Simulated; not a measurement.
# Ru4B8, PBE: a self-consistent calculation at fixed positions

Program: an electronic-structure code (development build), plane waves with its own PAW datasets. The cell is a slab in vacuum. It was generated, and needn't be a real material.

## Input

Lengths are in Å, energies in eV and positions fractional. Keys for the starting density, mixing and convergence are left out.

```yaml
crystal:
  lattice:
    - [2.766974, 0.0, 0.0]
    - [-0.009074, 3.982353, 0.0]
    - [0.0, 0.0, 25.46828464]
  atoms:
    - { symbol: Ru, position: [0.239096, 0.120787, 0.48780216] }
    - { symbol: Ru, position: [0.261432, 0.214046, 0.66625157] }
    - { symbol: Ru, position: [0.669541, 0.850911, 0.39331514] }
    - { symbol: Ru, position: [0.762484, 0.83899, 0.57913647] }
    - { symbol: B, position: [0.254139, 0.634835, 0.44845359] }
    - { symbol: B, position: [0.292043, 0.643362, 0.62959446] }
    - { symbol: B, position: [0.22726, 0.618993, 0.33374843] }
    - { symbol: B, position: [0.242777, 0.647006, 0.52257189] }
    - { symbol: B, position: [0.792423, 0.356583, 0.36651016] }
    - { symbol: B, position: [0.792147, 0.381508, 0.54263725] }
    - { symbol: B, position: [0.758499, 0.376171, 0.44261745] }
    - { symbol: B, position: [0.741762, 0.354424, 0.61140479] }
kpoints:
  mp_grid: { grid: [6, 5, 1], shift: [0.5, 0.0, 0.0] }
magnetization:
  spin_polarized: false
scf:
  occupations: { method: fermi_dirac }
  lower_state_search: "off"
hamiltonian:
  pseudopotentials: { kind: paw }
  xc: pbe
efield:
  axis: 3
  dipole_correction: true
basis:
  ecutwfc: 420
```

## Result

- Free energy: -24757.4112 eV per cell, -2063.1176 eV per atom (its zero depends on the PAW datasets)
- Energy extrapolated to zero smearing: -24757.3281 eV per cell
- Valence electrons: 88
- k-points at the start of the run: 15
- Spin: not polarised

Electrons near each atom are the smooth valence density's integral over a sphere (radii in Å: Ru 1.40, B 1.15). The spheres may overlap, only waves up to 11 Å⁻¹ are summed, and the values aren't ionic charges.

| Atom | Electrons |
|---|---|
| Ru 1 | 15.98 |
| Ru 2 | 15.51 |
| Ru 3 | 15.74 |
| Ru 4 | 16.13 |
| B 5 | 3.57 |
| B 6 | 3.51 |
| B 7 | 2.62 |
| B 8 | 3.51 |
| B 9 | 2.95 |
| B 10 | 3.51 |
| B 11 | 3.52 |
| B 12 | 3.69 |

Long-wave Fourier components of the smooth valence density, as its integral over the cell times exp(-iG·r), in electrons:

| h k l | d, Å | Re | Im |
|---|---|---|---|
| 0 0 1 | 25.468 | -69.3 | 8.73 |
| 0 0 2 | 12.734 | 27.9 | -8.01 |
| 0 0 3 | 8.489 | 6.79 | -0.94 |
| 0 0 4 | 6.367 | -16.5 | 7.90 |
| 0 0 5 | 5.094 | 6.66 | -5.23 |
| 0 0 6 | 4.245 | 4.79 | -3.77 |
| 0 1 0 | 3.982 | 14.3 | -0.09 |
| 0 1 1 | 3.934 | -2.29 | -1.35 |
| 0 1 -1 | 3.934 | -22.9 | -3.04 |
| 0 1 2 | 3.801 | -0.84 | 4.94 |
| 0 1 -2 | 3.801 | 17.6 | 4.80 |
| 0 0 7 | 3.638 | -6.99 | 8.62 |
| 0 1 3 | 3.605 | -6.48 | -2.67 |
| 0 1 -3 | 3.605 | -0.48 | 1.46 |

This state isn't known to be the ground state.
